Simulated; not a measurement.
# Tl6Se6As2, a composed functional: a self-consistent calculation at fixed positions

Program: an electronic-structure code (development build), plane waves with its own PAW datasets. The cell is a slab in vacuum. It was generated, and needn't be a real material.

## Input

Lengths are in Å, energies in eV and positions fractional. Keys for the starting density, mixing and convergence are left out.

```yaml
crystal:
  lattice:
    - [6.280625, 0.0, 0.0]
    - [-1.809927, 6.02032, 0.0]
    - [0.0, 0.0, 26.5028142]
  atoms:
    - { symbol: Tl, position: [0.943954, 0.940329, 0.43031671] }
    - { symbol: Tl, position: [0.558742, 0.557694, 0.64504978] }
    - { symbol: Tl, position: [0.480751, 0.080317, 0.35362186] }
    - { symbol: Tl, position: [0.083347, 0.701772, 0.56313177] }
    - { symbol: Tl, position: [0.088238, 0.473193, 0.35549593] }
    - { symbol: Tl, position: [0.699625, 0.08245, 0.56689612] }
    - { symbol: Se, position: [0.60169, 0.595978, 0.32072066] }
    - { symbol: Se, position: [0.22352, 0.221249, 0.52934294] }
    - { symbol: Se, position: [0.75877, 0.382615, 0.45166706] }
    - { symbol: Se, position: [0.364303, 0.991753, 0.66280327] }
    - { symbol: Se, position: [0.365472, 0.751847, 0.44824618] }
    - { symbol: Se, position: [0.984428, 0.371283, 0.66109747] }
    - { symbol: As, position: [0.426793, 0.41851, 0.47194298] }
    - { symbol: As, position: [0.04389, 0.055527, 0.67927934] }
kpoints:
  mp_grid: { grid: [3, 3, 1], shift: [0.5, 0.0, 0.0] }
magnetization:
  spin_polarized: false
scf:
  occupations: { method: cold, width: 0.0229 }
  lower_state_search: "off"
hamiltonian:
  pseudopotentials: { kind: paw }
  xc: { exchange: r2scan, correlation: pbesol }
efield:
  axis: 3
  dipole_correction: true
basis:
  ecutwfc: 500
```

## Result

- Free energy: -111482.1423 eV per cell, -7963.0102 eV per atom (its zero depends on the PAW datasets)
- Energy extrapolated to zero smearing: -111482.1417 eV per cell
- Valence electrons: 204
- k-points at the start of the run: 5
- Spin: not polarised

Electrons near each atom are the smooth valence density's integral over a sphere (radii in Å: Tl 1.40, Se 1.40, As 1.40). The spheres may overlap, only waves up to 11 Å⁻¹ are summed, and the values aren't ionic charges.

| Atom | Electrons |
|---|---|
| Tl 1 | 11.13 |
| Tl 2 | 11.12 |
| Tl 3 | 11.13 |
| Tl 4 | 11.15 |
| Tl 5 | 11.14 |
| Tl 6 | 11.15 |
| Se 7 | 14.79 |
| Se 8 | 15.18 |
| Se 9 | 15.07 |
| Se 10 | 15.11 |
| Se 11 | 15.01 |
| Se 12 | 15.15 |
| As 13 | 14.48 |
| As 14 | 14.26 |

Long-wave Fourier components of the smooth valence density, as the integral over the cell of the density times exp(-iG·r), in electrons:

| h k l | d, Å | Re | Im |
|---|---|---|---|
| 0 0 1 | 26.503 | -149 | 11.2 |
| 0 0 2 | 13.251 | 36.0 | -5.90 |
| 0 0 3 | 8.834 | 37.6 | -14.5 |
| 0 0 4 | 6.626 | -25.6 | 32.4 |
| 0 1 0 | 6.020 | -9.58 | -16.1 |
| 1 0 0 | 6.015 | -7.79 | -15.3 |
| 0 1 1 | 5.871 | 22.9 | 36.0 |
| 0 1 -1 | 5.871 | -5.53 | -9.75 |
| 1 0 1 | 5.865 | 19.3 | 35.9 |
| 1 0 -1 | 5.865 | -5.73 | -9.77 |
| 0 1 2 | 5.481 | -20.4 | -28.8 |
| 0 1 -2 | 5.481 | 7.19 | 15.1 |
| 1 0 2 | 5.477 | -15.8 | -29.8 |
| 1 0 -2 | 5.477 | 6.53 | 13.4 |

This state isn't known to be the ground state.
